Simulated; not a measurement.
# TmS2Na, r2SCAN: a self-consistent calculation at fixed positions

Program: an electronic-structure code (development build), plane waves with its own PAW datasets. The cell is strained, with displaced atoms. It was generated, and needn't be a real material.

## Input

Lengths are in Å, energies in eV and positions fractional. Keys for the starting density, mixing and convergence are left out.

```yaml
crystal:
  lattice:
    - [4.063235, -0.067488, -0.083923]
    - [-2.090064, 3.435243, 0.085756]
    - [-2.192314, 1.252666, 6.920726]
  atoms:
    - { symbol: Tm, position: [0.021215, 0.878527, 0.001782] }
    - { symbol: S, position: [0.310452, 0.661425, 0.767119] }
    - { symbol: S, position: [0.689738, 0.266649, 0.20085] }
    - { symbol: Na, position: [0.442329, 0.537859, 0.47476] }
kpoints:
  mp_grid: { grid: [5, 5, 3], shift: [0.0, 0.5, 0.5] }
magnetization:
  spin_polarized: false
scf:
  occupations: { method: fermi_dirac, width: 0.012 }
  lower_state_search: standard
hamiltonian:
  pseudopotentials: { kind: paw }
  xc: r2scan
basis:
  ecutwfc: 500
```

## Result

- Free energy: -16228.4317 eV per cell, -4057.1079 eV per atom (its zero depends on the PAW datasets)
- Energy extrapolated to zero smearing: -16228.4295 eV per cell
- Valence electrons: 44
- k-points at the start of the run: 38
- Spin: not polarised

Electrons near each atom are the smooth valence density's integral over a sphere (radii in Å: Tm 1.40, S 1.32, Na 1.40). The spheres may overlap, only waves up to 11 Å⁻¹ are summed, and the values aren't ionic charges.

| Atom | Electrons |
|---|---|
| Tm 1 | 20.97 |
| S 2 | 5.32 |
| S 3 | 5.54 |
| Na 4 | 8.25 |

Long-wave Fourier components of the smooth valence density, as its integral over the cell times exp(-iG·r), in electrons:

| h k l | d, Å | Re | Im |
|---|---|---|---|
| 0 0 1 | 6.858 | 14.9 | -1.28 |
| 1 -1 -1 | 3.514 | 7.56 | -17.4 |
| 0 0 2 | 3.429 | 17.6 | 0.58 |
| 1 0 0 | 3.377 | 7.63 | -4.65 |
| 0 1 0 | 3.341 | 3.21 | 12.6 |
| 1 -1 0 | 3.296 | 11.4 | -7.98 |
| 1 0 -1 | 3.280 | 17.0 | 0.03 |
| 0 1 1 | 3.251 | 13.1 | 8.74 |
| 1 -1 -2 | 2.982 | 21.1 | -12.3 |
| 1 0 1 | 2.828 | 24.6 | 1.45 |
| 0 1 -1 | 2.805 | 20.7 | 8.52 |
| 1 0 -2 | 2.666 | 8.00 | -1.92 |
| 0 1 2 | 2.652 | 4.08 | 9.26 |
| 1 -1 1 | 2.621 | 1.10 | -15.4 |

This state isn't known to be the ground state.
